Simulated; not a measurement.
# I2O4Sr2Bi2, PBE: a self-consistent calculation at fixed positions

Program: an electronic-structure code (development build), plane waves with its own PAW datasets. The cell matches entry 1533335 of the Crystallography Open Database, at 1.017 times its volume per atom.

## Input

Lengths are in Å, energies in eV and positions fractional. Keys for the starting density, mixing and convergence are left out.

```yaml
crystal:
  lattice:
    - [5.905852, 0.0, 0.0]
    - [2.952926, -6.805866, 0.0]
    - [0.0, 0.0, -5.769075]
  atoms:
    - { symbol: I, position: [0.7445, 0.511, 0.75] }
    - { symbol: I, position: [0.2555, 0.489, 0.25] }
    - { symbol: O, position: [0.247, 0.0, 0.0] }
    - { symbol: O, position: [0.753, 0.0, 0.5] }
    - { symbol: O, position: [0.753, 0.0, 0.0] }
    - { symbol: O, position: [0.247, 0.0, 0.5] }
    - { symbol: Sr, position: [0.405, 0.19, 0.75] }
    - { symbol: Sr, position: [0.595, 0.81, 0.25] }
    - { symbol: Bi, position: [0.0739, 0.8522, 0.75] }
    - { symbol: Bi, position: [0.9261, 0.1478, 0.25] }
kpoints:
  mp_grid: { grid: [4, 3, 3], shift: [0.0, 0.5, 0.5] }
magnetization:
  spin_polarized: false
scf:
  occupations: { method: fermi_dirac }
  lower_state_search: "off"
hamiltonian:
  pseudopotentials: { kind: paw }
  xc: pbe
basis:
  ecutwfc: 420
```

## Result

- Free energy: -49185.3226 eV per cell, -4918.5323 eV per atom (its zero depends on the PAW datasets)
- Energy extrapolated to zero smearing: -49185.3226 eV per cell
- Valence electrons: 108
- k-points at the start of the run: 14
- Spin: not polarised

Electrons near each atom are the smooth valence density's integral over a sphere (radii in Å: I 1.40, O 0.95, Sr 1.40, Bi 1.40). The spheres may overlap, only waves up to 11 Å⁻¹ are summed, and the values aren't ionic charges.

| Atom | Electrons |
|---|---|
| I 1 | 15.14 |
| I 2 | 15.14 |
| O 3 | 5.64 |
| O 4 | 5.64 |
| O 5 | 5.64 |
| O 6 | 5.64 |
| Sr 7 | 8.11 |
| Sr 8 | 8.11 |
| Bi 9 | 12.69 |
| Bi 10 | 12.69 |

Long-wave Fourier components of the smooth valence density, as its integral over the cell times exp(-iG·r), in electrons:

| h k l | d, Å | Re | Im |
|---|---|---|---|
| 0 1 0 | 6.806 | 14.2 | 0.00 |
| 1 0 0 | 5.418 | 8.12 | 0.00 |
| 1 1 0 | 5.418 | 8.12 | 0.00 |
| 0 1 1 | 4.401 | -6.56 | 0.00 |
| 0 1 -1 | 4.401 | 6.56 | 0.00 |
| 1 0 1 | 3.949 | -9.01 | 0.00 |
| 1 0 -1 | 3.949 | 9.01 | 0.00 |
| 1 1 1 | 3.949 | 9.01 | 0.00 |
| 1 1 -1 | 3.949 | -9.01 | 0.00 |
| 1 2 0 | 3.598 | 8.31 | 0.00 |
| 1 -1 0 | 3.598 | 8.31 | 0.00 |
| 0 2 0 | 3.403 | 28.8 | 0.00 |
| 1 2 1 | 3.053 | -45.6 | 0.00 |
| 1 2 -1 | 3.053 | 45.6 | 0.00 |

This state isn't known to be the ground state.
